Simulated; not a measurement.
# NaO2Rh, a composed functional: a self-consistent calculation at fixed positions

Program: an electronic-structure code (development build), plane waves with its own PAW datasets. The cell is strained, with displaced atoms. It was generated, and needn't be a real material.

## Input

Lengths are in Å, energies in eV and positions fractional. Keys for the starting density, mixing and convergence are left out.

```yaml
crystal:
  lattice:
    - [3.087341, 0.068303, -0.035814]
    - [-1.484519, 2.617827, 0.048469]
    - [-0.099286, -1.709007, 5.200082]
  atoms:
    - { symbol: Na, position: [0.159592, 0.117048, 0.022572], spin: 0.0 }
    - { symbol: O, position: [0.157304, 0.365628, 0.712022], spin: 0.0 }
    - { symbol: O, position: [0.750488, 0.560196, 0.326596], spin: 0.0 }
    - { symbol: Rh, position: [0.461099, 0.959264, 0.46227], spin: 1.0 }
kpoints:
  mp_grid: { grid: [4, 4, 2], shift: [0, 0, 0] }
magnetization:
  spin_polarized: true
scf:
  occupations: { method: fermi_dirac }
hamiltonian:
  pseudopotentials: { kind: paw }
  xc:
    exchange: pbe
    correlation: pbe
    exx: { coeff: 0.365, omega: 0.215 }
basis:
  ecutwfc: 420
```

## Result

The hybrid ran on the mesh above. Its free energy and density were then corrected to a 7×7×4 mesh, by adding the change that a PBE run showed between the two meshes.

- Free energy: -9024.9142 eV per cell, -2256.2285 eV per atom (its zero depends on the PAW datasets)
- Valence electrons: 38
- k-points at the start of the run: 20
- Spin: collinear, with every site's spin moment under 0.01 μB

Electrons near each atom are the smooth valence density's integral over a sphere (radii in Å: Na 1.40, O 0.95, Rh 1.40). The spheres may overlap, only waves up to 11 Å⁻¹ are summed, and the values aren't ionic charges.

| Atom | Electrons |
|---|---|
| Na 1 | 8.76 |
| O 2 | 5.68 |
| O 3 | 5.94 |
| Rh 4 | 16.94 |

Long-wave Fourier components of the smooth valence density, as the integral over the cell of the density times exp(-iG·r), in electrons:

| h k l | d, Å | Re | Im |
|---|---|---|---|
| 0 0 1 | 5.218 | -9.86 | -3.89 |
| 1 0 0 | 2.675 | -3.62 | -7.05 |
| 0 0 2 | 2.609 | 8.13 | 3.95 |
| 0 1 -1 | 2.602 | -6.05 | -4.41 |
| 1 -1 0 | 2.593 | -0.75 | -1.44 |
| 1 0 -1 | 2.576 | 5.95 | -7.96 |
| 0 1 0 | 2.528 | 7.01 | -3.34 |
| 1 -1 1 | 2.457 | 6.46 | 0.07 |
| 1 0 1 | 2.224 | 14.7 | -0.68 |
| 1 -1 -1 | 2.207 | 18.4 | -1.68 |
| 0 1 -2 | 2.170 | 18.4 | -1.09 |
| 1 0 -2 | 2.062 | -0.50 | -0.70 |
| 0 1 1 | 2.046 | 2.43 | -6.87 |
| 1 -1 2 | 1.976 | 0.84 | -6.13 |

This state isn't known to be the ground state.
